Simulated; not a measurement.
# CoCr3C, r2SCAN +U with spin-orbit coupling: a self-consistent calculation at fixed positions

Program: an electronic-structure code (development build), plane waves with its own PAW datasets. The cell is a known structure type with other elements put in, at an estimated volume. It was generated, and needn't be a real material.

## Input

Lengths are in Å, energies in eV and positions fractional. Keys for the starting density, mixing and convergence are left out.

```yaml
crystal:
  lattice:
    - [3.718073, 0.0, 0.0]
    - [0.0, 3.718073, 0.0]
    - [0.0, 0.0, 3.718073]
  atoms:
    - { symbol: Co, position: [0.0, 0.0, 0.0], spin: 3, spin_axis: [0.0, 0.0, 1.0] }
    - { symbol: Cr, position: [0.0, 0.5, 0.5], spin: -3, spin_axis: [0.0, 0.0, 1.0] }
    - { symbol: Cr, position: [0.5, 0.0, 0.5], spin: 3, spin_axis: [0.0, 0.0, 1.0] }
    - { symbol: Cr, position: [0.5, 0.5, 0.0], spin: -3, spin_axis: [0.0, 0.0, 1.0] }
    - { symbol: C, position: [0.5, 0.5, 0.5] }
kpoints:
  mp_grid: { grid: [5, 5, 5], shift: [0.5, 0.5, 0.5] }
magnetization:
  noncollinear: true
  spin_orbit: true
scf:
  occupations: { method: fermi_dirac }
hamiltonian:
  pseudopotentials: { kind: paw_fr }
  xc: r2scan
  hubbard:
    projectors: all-electron-ortho-atomic
    sites:
      - { species: Co, l: d, u_eff: 6.74 }
      - { species: Cr, l: d, u_eff: 5.39 }
basis:
  ecutwfc: 500
```

## Result

- Free energy: -15511.4719 eV per cell, -3102.2944 eV per atom (its zero depends on the PAW datasets)
- Energy extrapolated to zero smearing: -15511.4530 eV per cell
- Valence electrons: 63
- k-points at the start of the run: 27
- Spin: spinor wavefunctions
- Total spin moment of the cell: about (0.0, 0.0, -1.3) μB

Electrons near each atom are the smooth valence density's integral over a sphere (radii in Å: Co 1.39, Cr 1.40, C 1.06). The spheres may overlap, only waves up to 11 Å⁻¹ are summed, and the values aren't ionic charges. The spin moments are the program's own, under a smooth weight round each atom that overlaps its neighbours', so an atom can show some of a neighbour's spin and they needn't add up to the total.

| Atom | Electrons | Spin moment (x, y, z), μB |
|---|---|---|
| Co 1 | 16.86 | 0.00, 0.00, 1.68 |
| Cr 2 | 14.40 | 0.00, 0.00, -3.00 |
| Cr 3 | 14.42 | 0.00, 0.00, 3.05 |
| Cr 4 | 14.40 | 0.00, 0.00, -3.05 |
| C 5 | 4.78 | 0.00, 0.00, -0.13 |

Eigenvalues of the Hubbard occupation matrices (spin and orbital together):

- Co 1 3d: 0.03 0.04 0.95 0.95 0.96 0.96 0.97 0.97 0.98 0.98
- Cr 2 3d: 0.06 0.07 0.09 0.12 0.33 0.71 0.78 0.93 0.95 0.96
- Cr 3 3d: 0.06 0.06 0.10 0.10 0.37 0.61 0.92 0.92 0.92 0.97
- Cr 4 3d: 0.06 0.07 0.09 0.12 0.32 0.74 0.79 0.93 0.96 0.97

Long-wave Fourier components of the smooth valence density, as its integral over the cell times exp(-iG·r), in electrons:

| h k l | d, Å | Re | Im |
|---|---|---|---|
| 0 0 1 | 3.718 | 0.25 | 0.00 |
| 0 1 0 | 3.718 | 0.29 | 0.00 |
| 1 0 0 | 3.718 | 0.25 | 0.00 |
| 0 1 1 | 2.629 | 5.32 | 0.00 |
| 0 1 -1 | 2.629 | 5.32 | 0.00 |
| 1 0 1 | 2.629 | 5.34 | 0.00 |
| 1 0 -1 | 2.629 | 5.34 | 0.00 |
| 1 1 0 | 2.629 | 5.34 | 0.00 |
| 1 -1 0 | 2.629 | 5.34 | 0.00 |
| 1 1 1 | 2.147 | 30.2 | 0.00 |
| 1 1 -1 | 2.147 | 30.2 | 0.00 |
| 1 -1 1 | 2.147 | 30.2 | 0.00 |
| 1 -1 -1 | 2.147 | 30.2 | 0.00 |
| 0 0 2 | 1.859 | 28.6 | 0.00 |

This state isn't known to be the ground state.
